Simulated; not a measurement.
# HoGa3, PBE: a self-consistent calculation at fixed positions

Program: an electronic-structure code (development build), plane waves with its own PAW datasets. The cell is strained, with displaced atoms. It was generated, and needn't be a real material.

## Input

Lengths are in Å, energies in eV and positions fractional. Keys for the starting density, mixing and convergence are left out.

```yaml
crystal:
  lattice:
    - [4.332126, -0.081036, -0.013555]
    - [-0.081036, 4.417795, -0.025018]
    - [-0.013555, -0.025018, 4.157489]
  atoms:
    - { symbol: Ho, position: [0.995986, 0.918975, 0.004809] }
    - { symbol: Ga, position: [0.006317, 0.465297, 0.512645] }
    - { symbol: Ga, position: [0.476555, 0.995928, 0.528309] }
    - { symbol: Ga, position: [0.498834, 0.521808, 0.982283] }
kpoints:
  mp_grid: { grid: [4, 4, 4], shift: [0.5, 0.5, 0.0] }
magnetization:
  spin_polarized: false
scf:
  occupations: { method: fermi_dirac }
  lower_state_search: "off"
hamiltonian:
  pseudopotentials: { kind: paw }
  xc: pbe
basis:
  ecutwfc: 420
```

## Result

- Free energy: -22667.5976 eV per cell, -5666.8994 eV per atom (its zero depends on the PAW datasets)
- Energy extrapolated to zero smearing: -22667.2828 eV per cell
- Valence electrons: 60
- k-points at the start of the run: 32
- Spin: not polarised

Electrons near each atom are the smooth valence density's integral over a sphere (radii in Å: Ho 1.40, Ga 1.40). The spheres may overlap, only waves up to 11 Å⁻¹ are summed, and the values aren't ionic charges.

| Atom | Electrons |
|---|---|
| Ho 1 | 19.09 |
| Ga 2 | 11.94 |
| Ga 3 | 11.95 |
| Ga 4 | 11.97 |

Long-wave Fourier components of the smooth valence density, as its integral over the cell times exp(-iG·r), in electrons:

| h k l | d, Å | Re | Im |
|---|---|---|---|
| 0 1 0 | 4.415 | 4.20 | 7.62 |
| 1 0 0 | 4.330 | 6.03 | -1.65 |
| 0 0 1 | 4.157 | 5.91 | 3.38 |
| 1 -1 0 | 3.150 | 3.32 | -3.96 |
| 0 1 -1 | 3.045 | 2.64 | 10.1 |
| 1 1 0 | 3.036 | 2.78 | 2.58 |
| 0 1 1 | 3.009 | 2.93 | 9.17 |
| 1 0 -1 | 3.009 | 4.02 | 4.23 |
| 1 0 1 | 2.989 | 4.56 | -0.32 |
| 1 -1 1 | 2.515 | 34.0 | -6.88 |
| 1 -1 -1 | 2.506 | 34.4 | -3.91 |
| 1 1 -1 | 2.467 | 32.9 | 9.09 |
| 1 1 1 | 2.437 | 33.9 | 6.12 |
| 0 2 0 | 2.208 | 26.9 | 10.4 |

This state isn't known to be the ground state.
